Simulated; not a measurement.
# NdBr6LiK2, r2SCAN: a self-consistent calculation at fixed positions

Program: an electronic-structure code (development build), plane waves with its own PAW datasets. The cell is a known structure type with other elements put in, at an estimated volume. It was generated, and needn't be a real material.

## Input

Lengths are in Å, energies in eV and positions fractional. Keys for the starting density, mixing and convergence are left out.

```yaml
crystal:
  lattice:
    - [0.0, 7.72954155, 0.0]
    - [7.72954155, 0.0, 0.0]
    - [3.86477078, 3.86477078, -5.5378814]
  atoms:
    - { symbol: Nd, position: [0.0, 0.0, 0.0] }
    - { symbol: Br, position: [0.2501, 0.2501, 0.4998] }
    - { symbol: Br, position: [0.7499, 0.7499, 0.5002] }
    - { symbol: Li, position: [0.5, 0.5, 0.0] }
    - { symbol: Br, position: [0.2507, 0.2507, 0.0] }
    - { symbol: Br, position: [0.2507, 0.7493, 0.0] }
    - { symbol: Br, position: [0.7493, 0.7493, 0.0] }
    - { symbol: Br, position: [0.7493, 0.2507, 0.0] }
    - { symbol: K, position: [0.75, 0.25, 0.5] }
    - { symbol: K, position: [0.25, 0.75, 0.5] }
kpoints:
  mp_grid: { grid: [3, 3, 3], shift: [0.0, 0.0, 0.0] }
magnetization:
  spin_polarized: true
scf:
  occupations: { method: gaussian, width: 0.2847 }
hamiltonian:
  pseudopotentials: { kind: paw }
  xc: r2scan
basis:
  ecutwfc: 500
```

## Result

- Free energy: -27412.1683 eV per cell, -2741.2168 eV per atom (its zero depends on the PAW datasets)
- Energy extrapolated to zero smearing: -27412.1683 eV per cell
- Valence electrons: 77
- k-points at the start of the run: 14 (the crystal's symmetry wasn't imposed)
- Spin: collinear
- Total spin moment of the cell: about 3.0 μB

Electrons near each atom are the smooth valence density's integral over a sphere (radii in Å: Nd 1.40, Br 1.40, Li 1.40, K 1.40). The spheres may overlap, only waves up to 11 Å⁻¹ are summed, and the values aren't ionic charges. The spin moments are the program's own, from other spheres that don't overlap.

| Atom | Electrons | Spin moment, μB |
|---|---|---|
| Nd 1 | 11.57 | 3.01 |
| Br 2 | 6.16 | -0.01 |
| Br 3 | 6.16 | -0.01 |
| Li 4 | 2.49 | 0.00 |
| Br 5 | 6.16 | -0.01 |
| Br 6 | 6.16 | -0.01 |
| Br 7 | 6.16 | -0.01 |
| Br 8 | 6.16 | -0.01 |
| K 9 | 7.76 | 0.00 |
| K 10 | 7.76 | 0.00 |

Long-wave Fourier components of the smooth valence density, as its integral over the cell times exp(-iG·r), in electrons:

| h k l | d, Å | Re | Im |
|---|---|---|---|
| 0 1 1 | 6.339 | 8.73 | 0.00 |
| 1 0 1 | 6.339 | 8.73 | 0.00 |
| 0 1 0 | 6.339 | 8.73 | 0.00 |
| 1 0 0 | 6.339 | 8.73 | 0.00 |
| 0 0 1 | 5.538 | 9.70 | 0.00 |
| 1 1 1 | 5.466 | 9.62 | 0.00 |
| 1 -1 0 | 5.466 | 9.62 | 0.00 |
| 1 1 2 | 3.890 | 14.1 | 0.00 |
| 1 -1 1 | 3.890 | 14.1 | 0.00 |
| 1 -1 -1 | 3.890 | 14.1 | 0.00 |
| 1 1 0 | 3.890 | 14.1 | 0.00 |
| 0 2 1 | 3.865 | 14.1 | 0.00 |
| 2 0 1 | 3.865 | 14.1 | 0.00 |
| 0 1 2 | 3.331 | 5.43 | 0.00 |

This state isn't known to be the ground state. An open f shell has many self-consistent states, and a run often ends in a higher one.
